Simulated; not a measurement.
# Sc6Sn2B2, r2SCAN: a self-consistent calculation at fixed positions

Program: an electronic-structure code (development build), plane waves with its own PAW datasets. The cell is disordered. It was generated, and needn't be a real material.

## Input

Lengths are in Å, energies in eV and positions fractional. Keys for the starting density, mixing and convergence are left out.

```yaml
crystal:
  lattice:
    - [6.840265, 0.097059, 0.101982]
    - [-0.907828, 4.486282, -0.140207]
    - [0.321324, 1.318576, 6.262654]
  atoms:
    - { symbol: Sc, position: [0.941118, 0.403972, 0.682232] }
    - { symbol: Sc, position: [0.965994, 0.32415, 0.140345] }
    - { symbol: Sc, position: [0.4047, 0.054607, 0.679724] }
    - { symbol: Sc, position: [0.164265, 0.883898, 0.358653] }
    - { symbol: Sc, position: [0.803405, 0.817741, 0.944974] }
    - { symbol: Sc, position: [0.753717, 0.892175, 0.496318] }
    - { symbol: Sn, position: [0.617888, 0.401042, 0.334995] }
    - { symbol: Sn, position: [0.330597, 0.678641, 0.044319] }
    - { symbol: B, position: [0.268056, 0.20827, 0.982986] }
    - { symbol: B, position: [0.541408, 0.376996, 0.01091] }
kpoints:
  mp_grid: { grid: [3, 4, 3], shift: [0.5, 0.5, 0.0] }
magnetization:
  spin_polarized: false
scf:
  occupations: { method: fermi_dirac }
  lower_state_search: "off"
hamiltonian:
  pseudopotentials: { kind: paw }
  xc: r2scan
basis:
  ecutwfc: 500
```

## Result

- Free energy: -25227.2117 eV per cell, -2522.7212 eV per atom (its zero depends on the PAW datasets)
- Energy extrapolated to zero smearing: -25227.0520 eV per cell
- Valence electrons: 100
- k-points at the start of the run: 18
- Spin: not polarised

Electrons near each atom are the smooth valence density's integral over a sphere (radii in Å: Sc 1.40, Sn 1.40, B 1.15). The spheres may overlap, only waves up to 11 Å⁻¹ are summed, and the values aren't ionic charges.

| Atom | Electrons |
|---|---|
| Sc 1 | 9.61 |
| Sc 2 | 9.91 |
| Sc 3 | 9.72 |
| Sc 4 | 9.68 |
| Sc 5 | 9.71 |
| Sc 6 | 9.85 |
| Sn 7 | 12.74 |
| Sn 8 | 12.72 |
| B 9 | 2.82 |
| B 10 | 2.76 |

Long-wave Fourier components of the smooth valence density, as its integral over the cell times exp(-iG·r), in electrons:

| h k l | d, Å | Re | Im |
|---|---|---|---|
| 1 0 0 | 6.690 | 0.96 | 6.23 |
| 0 0 1 | 6.292 | 2.08 | -8.18 |
| 1 0 1 | 4.832 | 0.02 | -8.74 |
| 0 1 0 | 4.429 | -0.98 | 3.10 |
| 1 0 -1 | 4.369 | 2.57 | -9.29 |
| 1 -1 0 | 4.086 | -6.55 | -3.54 |
| 0 1 1 | 3.969 | -9.98 | 13.8 |
| 1 -1 -1 | 3.599 | 4.35 | 18.2 |
| 1 1 0 | 3.395 | 2.73 | -6.97 |
| 0 1 -1 | 3.352 | -9.44 | -2.39 |
| 2 0 0 | 3.345 | -5.77 | 10.6 |
| 1 -1 1 | 3.277 | -2.09 | 10.8 |
| 1 1 1 | 3.253 | -0.07 | -25.2 |
| 0 0 2 | 3.146 | 6.39 | -2.23 |

This state isn't known to be the ground state.
